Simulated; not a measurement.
# Nb2P2, PBEsol: a self-consistent calculation at fixed positions

Program: an electronic-structure code (development build), plane waves with its own PAW datasets. The cell is strained, with displaced atoms. It was generated, and needn't be a real material.

## Input

Lengths are in Å, energies in eV and positions fractional. Keys for the starting density, mixing and convergence are left out.

```yaml
crystal:
  lattice:
    - [0.002506, 3.349554, -0.020824]
    - [3.366668, 0.002506, 0.006735]
    - [1.673061, 1.711665, -5.760157]
  atoms:
    - { symbol: Nb, position: [0.981641, 0.960471, 0.005254] }
    - { symbol: Nb, position: [0.744463, 0.258485, 0.496614] }
    - { symbol: P, position: [0.511743, 0.484086, 0.015569] }
    - { symbol: P, position: [0.237209, 0.735233, 0.498949] }
kpoints:
  mp_grid: { grid: [6, 6, 3], shift: [0.0, 0.0, 0.0] }
magnetization:
  spin_polarized: false
scf:
  occupations: { method: fermi_dirac }
  lower_state_search: "off"
hamiltonian:
  pseudopotentials: { kind: paw }
  xc: pbesol
basis:
  ecutwfc: 420
```

## Result

- Free energy: -10472.1322 eV per cell, -2618.0330 eV per atom (its zero depends on the PAW datasets)
- Energy extrapolated to zero smearing: -10472.1013 eV per cell
- Valence electrons: 36
- k-points at the start of the run: 56
- Spin: not polarised

Electrons near each atom are the smooth valence density's integral over a sphere (radii in Å: Nb 1.40, P 1.39). The spheres may overlap, only waves up to 11 Å⁻¹ are summed, and the values aren't ionic charges.

| Atom | Electrons |
|---|---|
| Nb 1 | 11.71 |
| Nb 2 | 11.68 |
| P 3 | 5.13 |
| P 4 | 5.09 |

Long-wave Fourier components of the smooth valence density, as its integral over the cell times exp(-iG·r), in electrons:

| h k l | d, Å | Re | Im |
|---|---|---|---|
| 0 0 1 | 5.753 | -0.02 | -0.97 |
| 0 1 0 | 3.235 | 4.47 | -3.65 |
| 0 1 1 | 3.228 | 5.59 | 6.90 |
| 1 0 1 | 3.227 | 5.53 | -4.31 |
| 1 0 0 | 3.205 | 5.14 | 6.32 |
| 0 0 2 | 2.876 | 16.2 | -0.45 |
| 1 0 2 | 2.538 | 4.06 | 4.93 |
| 0 1 -1 | 2.535 | 4.67 | 5.66 |
| 0 1 2 | 2.525 | 4.05 | -3.22 |
| 1 0 -1 | 2.507 | 4.21 | -3.46 |
| 1 1 1 | 2.376 | -0.26 | 1.35 |
| 1 -1 0 | 2.373 | -0.03 | -1.22 |
| 1 -1 1 | 2.202 | 9.82 | -0.41 |
| 1 1 2 | 2.201 | 9.73 | 1.39 |

This state isn't known to be the ground state.
